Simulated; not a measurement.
# CuO2Ca2Cl2, r2SCANh: a self-consistent calculation at fixed positions

Program: an electronic-structure code (development build), plane waves with its own PAW datasets. The cell matches entry 2002174 of the Crystallography Open Database, at 1.046 times its volume per atom.

## Input

Lengths are in Å, energies in eV and positions fractional. Keys for the starting density, mixing and convergence are left out.

```yaml
crystal:
  lattice:
    - [0.0, 3.92397, 0.0]
    - [3.92397, 0.0, 0.0]
    - [1.961985, 1.961985, -7.599775]
  atoms:
    - { symbol: Cu, position: [0.0, 0.0, 0.0] }
    - { symbol: O, position: [0.5, 0.0, 0.0] }
    - { symbol: O, position: [0.0, 0.5, 0.0] }
    - { symbol: Ca, position: [0.3957, 0.3957, 0.2086] }
    - { symbol: Ca, position: [0.6043, 0.6043, 0.7914] }
    - { symbol: Cl, position: [0.1826, 0.1826, 0.6348] }
    - { symbol: Cl, position: [0.8174, 0.8174, 0.3652] }
kpoints:
  mp_grid: { grid: [3, 3, 2], shift: [0, 0, 0] }
magnetization:
  spin_polarized: false
scf:
  occupations: { method: fermi_dirac }
hamiltonian:
  pseudopotentials: { kind: paw }
  xc: r2scanh
basis:
  ecutwfc: 500
```

## Result

The hybrid ran on the mesh above. Its free energy and density were then corrected to a 5×5×3 mesh, by adding the change that an r2SCAN run showed between the two meshes.

- Free energy: -13588.1405 eV per cell, -1941.1629 eV per atom (its zero depends on the PAW datasets)
- Valence electrons: 65
- k-points at the start of the run: 8
- Spin: not polarised

Electrons near each atom are the smooth valence density's integral over a sphere (radii in Å: Cu 1.40, O 0.95, Ca 1.40, Cl 1.28). The spheres may overlap, only waves up to 11 Å⁻¹ are summed, and the values aren't ionic charges.

| Atom | Electrons |
|---|---|
| Cu 1 | 19.09 |
| O 2 | 5.71 |
| O 3 | 5.71 |
| Ca 4 | 8.38 |
| Ca 5 | 8.38 |
| Cl 6 | 6.26 |
| Cl 7 | 6.26 |

Long-wave Fourier components of the smooth valence density, as its integral over the cell times exp(-iG·r), in electrons:

| h k l | d, Å | Re | Im |
|---|---|---|---|
| 0 0 1 | 7.600 | 25.9 | 0.00 |
| 0 0 2 | 3.800 | 13.5 | 0.00 |
| 0 1 0 | 3.799 | 9.14 | 0.00 |
| 0 1 1 | 3.799 | 9.13 | 0.00 |
| 1 0 0 | 3.799 | 9.14 | 0.00 |
| 1 0 1 | 3.799 | 9.13 | 0.00 |
| 0 1 2 | 3.102 | 11.9 | 0.00 |
| 0 1 -1 | 3.102 | 11.9 | 0.00 |
| 1 0 2 | 3.102 | 11.9 | 0.00 |
| 1 0 -1 | 3.102 | 11.9 | 0.00 |
| 1 1 1 | 2.775 | 22.1 | 0.00 |
| 1 -1 0 | 2.775 | 22.1 | 0.00 |
| 1 1 0 | 2.606 | 4.23 | 0.00 |
| 1 1 2 | 2.606 | 4.23 | 0.00 |

This state isn't known to be the ground state.
